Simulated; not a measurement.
# Mg2S2Br8, PBE with spin-orbit coupling: a self-consistent calculation at fixed positions

Program: an electronic-structure code (development build), plane waves with its own PAW datasets. The cell is a known structure type with other elements put in, then strained and with its atoms displaced. It was generated, and needn't be a real material.

## Input

Lengths are in Å, energies in eV and positions fractional. Keys for the starting density, mixing and convergence are left out.

```yaml
crystal:
  lattice:
    - [3.536679, 5.283207, -0.030954]
    - [3.521491, -5.273235, 0.046309]
    - [-0.019278, 0.063686, -8.81282]
  atoms:
    - { symbol: Mg, position: [0.997254, 0.995842, 0.002862] }
    - { symbol: Mg, position: [0.004132, 0.995685, 0.499067] }
    - { symbol: S, position: [0.370027, 0.624995, 0.749241] }
    - { symbol: S, position: [0.629279, 0.371276, 0.24796] }
    - { symbol: Br, position: [0.259245, 0.752853, 0.939051] }
    - { symbol: Br, position: [0.751245, 0.252912, 0.44303] }
    - { symbol: Br, position: [0.750569, 0.246511, 0.062934] }
    - { symbol: Br, position: [0.251775, 0.746687, 0.558624] }
    - { symbol: Br, position: [0.71845, 0.771013, 0.749749] }
    - { symbol: Br, position: [0.280293, 0.216917, 0.250567] }
    - { symbol: Br, position: [0.782271, 0.7144, 0.253185] }
    - { symbol: Br, position: [0.225206, 0.277842, 0.747655] }
kpoints:
  mp_grid: { grid: [3, 3, 2], shift: [0.5, 0.5, 0.5] }
magnetization:
  noncollinear: true
  spin_orbit: true
scf:
  occupations: { method: cold, width: 0.1754 }
hamiltonian:
  pseudopotentials: { kind: paw_fr }
  xc: pbe
basis:
  ecutwfc: 420
```

## Result

- Free energy: -27912.4405 eV per cell, -2326.0367 eV per atom (its zero depends on the PAW datasets)
- Energy extrapolated to zero smearing: -27912.4475 eV per cell
- Valence electrons: 88
- k-points at the start of the run: 9
- Spin: spinor wavefunctions, with every site's spin moment under 0.01 μB

Electrons near each atom are the smooth valence density's integral over a sphere (radii in Å: Mg 1.40, S 1.32, Br 1.40). The spheres may overlap, only waves up to 11 Å⁻¹ are summed, and the values aren't ionic charges.

| Atom | Electrons |
|---|---|
| Mg 1 | 8.86 |
| Mg 2 | 8.85 |
| S 3 | 6.34 |
| S 4 | 6.35 |
| Br 5 | 6.35 |
| Br 6 | 6.29 |
| Br 7 | 6.36 |
| Br 8 | 6.32 |
| Br 9 | 6.37 |
| Br 10 | 6.37 |
| Br 11 | 6.41 |
| Br 12 | 6.38 |

Long-wave Fourier components of the smooth valence density, as its integral over the cell times exp(-iG·r), in electrons:

| h k l | d, Å | Re | Im |
|---|---|---|---|
| 0 0 1 | 8.812 | -0.37 | -0.24 |
| 1 0 0 | 5.875 | 10.6 | -0.13 |
| 0 1 0 | 5.859 | 10.7 | 0.37 |
| 1 -1 0 | 5.278 | 15.0 | -0.86 |
| 0 1 -1 | 4.906 | 13.8 | 0.40 |
| 1 0 1 | 4.898 | 13.2 | -0.26 |
| 1 0 -1 | 4.878 | -13.7 | 0.94 |
| 0 1 1 | 4.853 | -13.0 | -0.43 |
| 1 -1 1 | 4.557 | -15.0 | 0.67 |
| 1 -1 -1 | 4.499 | 14.8 | 0.33 |
| 0 0 2 | 4.406 | 3.55 | -0.42 |
| 0 1 -2 | 3.542 | 20.2 | 0.56 |
| 1 0 2 | 3.533 | 19.5 | -0.21 |
| 1 1 0 | 3.529 | 21.7 | -0.16 |

This state isn't known to be the ground state.
